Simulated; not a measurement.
# In8As7Ca4, r2SCAN: a self-consistent calculation at fixed positions

Program: an electronic-structure code (development build), plane waves with its own PAW datasets. The cell is a crystal's, with a point defect. It was generated, and needn't be a real material.

## Input

Lengths are in Å, energies in eV and positions fractional. Keys for the starting density, mixing and convergence are left out.

```yaml
crystal:
  lattice:
    - [6.390427, 3.731783, 0.03132]
    - [-2.059962, 3.610227, 0.001221]
    - [4.289504, 0.103933, 18.22355]
  atoms:
    - { symbol: In, position: [0.076207, 0.545824, 0.167065] }
    - { symbol: In, position: [0.583479, 0.108447, 0.16629] }
    - { symbol: In, position: [0.48367, 0.787342, 0.6701] }
    - { symbol: In, position: [0.987133, 0.342589, 0.666114] }
    - { symbol: In, position: [0.998992, 0.661265, 0.324138] }
    - { symbol: In, position: [0.524315, 0.229727, 0.325548] }
    - { symbol: In, position: [0.43373, 0.920732, 0.832725] }
    - { symbol: In, position: [0.934591, 0.438043, 0.843581] }
    - { symbol: As, position: [0.370121, 0.296005, 0.602118] }
    - { symbol: As, position: [0.866542, 0.829633, 0.601653] }
    - { symbol: As, position: [0.754131, 0.571035, 0.09754] }
    - { symbol: As, position: [0.228381, 0.435373, 0.895597] }
    - { symbol: As, position: [0.732141, 0.992492, 0.884746] }
    - { symbol: As, position: [0.129051, 0.224684, 0.406875] }
    - { symbol: As, position: [0.632494, 0.681436, 0.395448] }
    - { symbol: Ca, position: [0.036058, 0.994779, 0.00206] }
    - { symbol: Ca, position: [0.516746, 0.491131, 0.003531] }
    - { symbol: Ca, position: [0.250913, 0.791395, 0.496254] }
    - { symbol: Ca, position: [0.75044, 0.264331, 0.502666] }
kpoints:
  mp_grid: { grid: [3, 4, 1], shift: [0.5, 0.0, 0.5] }
magnetization:
  spin_polarized: false
scf:
  occupations: { method: fermi_dirac, width: 0.0739 }
  lower_state_search: "off"
hamiltonian:
  pseudopotentials: { kind: paw }
  xc: r2scan
basis:
  ecutwfc: 500
```

## Result

- Free energy: -86243.9853 eV per cell, -4539.1571 eV per atom (its zero depends on the PAW datasets)
- Energy extrapolated to zero smearing: -86243.9700 eV per cell
- Valence electrons: 249
- k-points at the start of the run: 7
- Spin: not polarised

Electrons near each atom are the smooth valence density's integral over a sphere (radii in Å: In 1.40, As 1.40, Ca 1.40). The spheres may overlap, only waves up to 11 Å⁻¹ are summed, and the values aren't ionic charges.

| Atom | Electrons |
|---|---|
| In 1 | 11.32 |
| In 2 | 11.43 |
| In 3 | 11.41 |
| In 4 | 11.40 |
| In 5 | 11.36 |
| In 6 | 11.44 |
| In 7 | 11.46 |
| In 8 | 11.52 |
| As 9 | 14.19 |
| As 10 | 14.19 |
| As 11 | 14.20 |
| As 12 | 14.24 |
| As 13 | 14.24 |
| As 14 | 14.10 |
| As 15 | 14.24 |
| Ca 16 | 8.33 |
| Ca 17 | 8.38 |
| Ca 18 | 8.40 |
| Ca 19 | 8.39 |

Long-wave Fourier components of the smooth valence density, as the integral over the cell of the density times exp(-iG·r), in electrons:

| h k l | d, Å | Re | Im |
|---|---|---|---|
| 0 0 1 | 18.208 | -10.9 | 9.43 |
| 0 0 2 | 9.104 | 14.5 | 13.0 |
| 1 0 1 | 7.263 | 10.4 | 9.03 |
| 1 0 0 | 7.239 | 0.97 | 15.3 |
| 1 0 2 | 6.342 | 13.9 | 0.50 |
| 1 0 -1 | 6.295 | -9.13 | 10.0 |
| 0 0 3 | 6.069 | 0.38 | 13.9 |
| 1 0 3 | 5.213 | 9.11 | -0.96 |
| 1 0 -2 | 5.169 | -7.96 | -0.04 |
| 0 0 4 | 4.552 | -80.6 | 1.94 |
| 1 0 4 | 4.273 | 13.4 | -11.1 |
| 1 0 -3 | 4.239 | -12.1 | -5.43 |
| 0 1 0 | 4.130 | -18.6 | -3.66 |
| 0 1 -1 | 4.129 | -8.11 | -11.4 |

This state isn't known to be the ground state.
